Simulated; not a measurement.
# Ni2Cr4O8, PBE +U: a self-consistent calculation at fixed positions

Program: an electronic-structure code (development build), plane waves with its own PAW datasets. The cell matches entry 2009227 of the Crystallography Open Database, at 0.964 times its volume per atom.

## Input

Lengths are in Å, energies in eV and positions fractional. Keys for the starting density, mixing and convergence are left out.

```yaml
crystal:
  lattice:
    - [-2.8701542, 2.8701542, 4.18929291]
    - [2.8701542, -2.8701542, 4.18929291]
    - [2.8701542, 2.8701542, -4.18929291]
  atoms:
    - { symbol: Ni, position: [0.625, 0.375, 0.25] }
    - { symbol: Ni, position: [0.375, 0.625, 0.75] }
    - { symbol: Cr, position: [0.0, 0.0, 0.0] }
    - { symbol: Cr, position: [0.0, 0.5, 0.0] }
    - { symbol: Cr, position: [0.5, 0.0, 0.5] }
    - { symbol: Cr, position: [0.0, 0.0, 0.5] }
    - { symbol: O, position: [0.2158, 0.2337, 0.9821] }
    - { symbol: O, position: [0.2337, 0.7516, 0.0179] }
    - { symbol: O, position: [0.7516, 0.2337, 0.5179] }
    - { symbol: O, position: [0.2337, 0.2158, 0.4821] }
    - { symbol: O, position: [0.7842, 0.7663, 0.0179] }
    - { symbol: O, position: [0.7663, 0.7842, 0.5179] }
    - { symbol: O, position: [0.2484, 0.7663, 0.4821] }
    - { symbol: O, position: [0.7663, 0.2484, 0.9821] }
kpoints:
  mp_grid: { grid: [4, 4, 5], shift: [0.0, 0.0, 0.0] }
magnetization:
  spin_polarized: true
scf:
  occupations: { method: fermi_dirac }
hamiltonian:
  pseudopotentials: { kind: paw }
  xc: pbe
  hubbard:
    projectors: all-electron-ortho-atomic
    sites: [{ species: Cr, l: d, u_eff: 1.67 }]
basis:
  ecutwfc: 420
```

## Result

- Free energy: -29728.1214 eV per cell, -2123.4372 eV per atom (its zero depends on the PAW datasets)
- Energy extrapolated to zero smearing: -29728.0083 eV per cell
- Valence electrons: 140
- k-points at the start of the run: 27
- Spin: collinear
- Total spin moment of the cell: about 8.0 μB

Electrons near each atom are the smooth valence density's integral over a sphere (radii in Å: Ni 1.38, Cr 1.40, O 0.95). The spheres may overlap, only waves up to 11 Å⁻¹ are summed, and the values aren't ionic charges. The spin moments are the program's own, from other spheres that don't overlap.

| Atom | Electrons | Spin moment, μB |
|---|---|---|
| Ni 1 | 17.89 | -1.34 |
| Ni 2 | 17.89 | -1.34 |
| Cr 3 | 14.36 | 2.34 |
| Cr 4 | 14.36 | 2.34 |
| Cr 5 | 14.36 | 2.34 |
| Cr 6 | 14.36 | 2.34 |
| O 7 | 5.79 | -0.07 |
| O 8 | 5.79 | -0.07 |
| O 9 | 5.79 | -0.07 |
| O 10 | 5.79 | -0.07 |
| O 11 | 5.79 | -0.07 |
| O 12 | 5.79 | -0.07 |
| O 13 | 5.79 | -0.07 |
| O 14 | 5.79 | -0.07 |

Long-wave Fourier components of the smooth valence density, as its integral over the cell times exp(-iG·r), in electrons:

| h k l | d, Å | Re | Im |
|---|---|---|---|
| 0 1 0 | 4.736 | 5.40 | 0.00 |
| 0 1 -1 | 4.736 | -5.40 | 0.00 |
| 1 0 0 | 4.736 | 5.40 | 0.00 |
| 1 0 -1 | 4.736 | 5.40 | 0.00 |
| 0 2 -1 | 2.915 | -27.4 | 0.00 |
| 1 1 0 | 2.915 | 27.4 | 0.00 |
| 1 1 -2 | 2.915 | -27.4 | 0.00 |
| 2 0 -1 | 2.915 | 27.4 | 0.00 |
| 1 -1 1 | 2.870 | -26.8 | 0.00 |
| 1 -1 -1 | 2.870 | 26.8 | 0.00 |
| 1 2 -2 | 2.511 | 30.8 | 0.00 |
| 1 2 -1 | 2.511 | 30.8 | 0.00 |
| 2 1 -2 | 2.511 | 30.8 | 0.00 |
| 2 1 -1 | 2.511 | -30.8 | 0.00 |

This state isn't known to be the ground state.
